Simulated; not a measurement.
# FCuGa3, PBE +U: a self-consistent calculation at fixed positions

Program: an electronic-structure code (development build), plane waves with its own PAW datasets. The cell is a crystal's, with a point defect. It was generated, and needn't be a real material.

## Input

Lengths are in Å, energies in eV and positions fractional. Keys for the starting density, mixing and convergence are left out.

```yaml
crystal:
  lattice:
    - [-0.030723, 3.809953, 0.00944]
    - [3.804734, -0.030723, -0.030288]
    - [1.925016, 1.877768, -4.777208]
  atoms:
    - { symbol: F, position: [0.10065, 0.154082, 0.729304] }
    - { symbol: Cu, position: [0.588719, 0.565546, 0.946153] }
    - { symbol: Ga, position: [0.840878, 0.380324, 0.247435] }
    - { symbol: Ga, position: [0.297665, 0.893148, 0.258259] }
    - { symbol: Ga, position: [0.729871, 0.76602, 0.477508] }
kpoints:
  mp_grid: { grid: [5, 5, 4], shift: [0.0, 0.0, 0.0] }
magnetization:
  spin_polarized: true
scf:
  occupations: { method: fermi_dirac }
hamiltonian:
  pseudopotentials: { kind: paw }
  xc: pbe
  hubbard: { projectors: atomic, sites: [{ species: Cu, l: d, u_eff: 2.64 }] }
basis:
  ecutwfc: 420
```

## Result

- Free energy: -18777.3397 eV per cell, -3755.4679 eV per atom (its zero depends on the PAW datasets)
- Energy extrapolated to zero smearing: -18777.3115 eV per cell
- Valence electrons: 65
- k-points at the start of the run: 51
- Spin: collinear, with every site's spin moment under 0.01 μB

Electrons near each atom are the smooth valence density's integral over a sphere (radii in Å: F 0.96, Cu 1.40, Ga 1.40). The spheres may overlap, only waves up to 11 Å⁻¹ are summed, and the values aren't ionic charges.

| Atom | Electrons |
|---|---|
| F 1 | 6.60 |
| Cu 2 | 18.83 |
| Ga 3 | 12.77 |
| Ga 4 | 12.66 |
| Ga 5 | 13.01 |

Eigenvalues of the Hubbard occupation matrices (spin up; spin down):

- Cu 2 3d: 0.97 0.98 0.99 0.99 1.00; 0.97 0.98 0.99 0.99 1.00

Long-wave Fourier components of the smooth valence density, as its integral over the cell times exp(-iG·r), in electrons:

| h k l | d, Å | Re | Im |
|---|---|---|---|
| 0 0 1 | 4.766 | 3.79 | -11.5 |
| 0 1 1 | 3.553 | -11.8 | -5.70 |
| 1 0 0 | 3.543 | -7.22 | 13.4 |
| 1 0 1 | 3.532 | -10.5 | -2.73 |
| 0 1 0 | 3.514 | -9.34 | 10.5 |
| 1 -1 0 | 2.714 | 11.7 | -5.31 |
| 1 1 1 | 2.670 | 8.35 | -10.5 |
| 0 1 2 | 2.458 | -18.9 | 9.06 |
| 1 0 -1 | 2.446 | -10.7 | 1.18 |
| 1 0 2 | 2.434 | -21.6 | 8.12 |
| 0 1 -1 | 2.420 | -15.7 | -1.05 |
| 0 0 2 | 2.383 | -2.83 | 9.63 |
| 1 -1 -1 | 2.373 | 11.1 | -25.0 |
| 1 -1 1 | 2.344 | -2.89 | 17.9 |

This state isn't known to be the ground state.
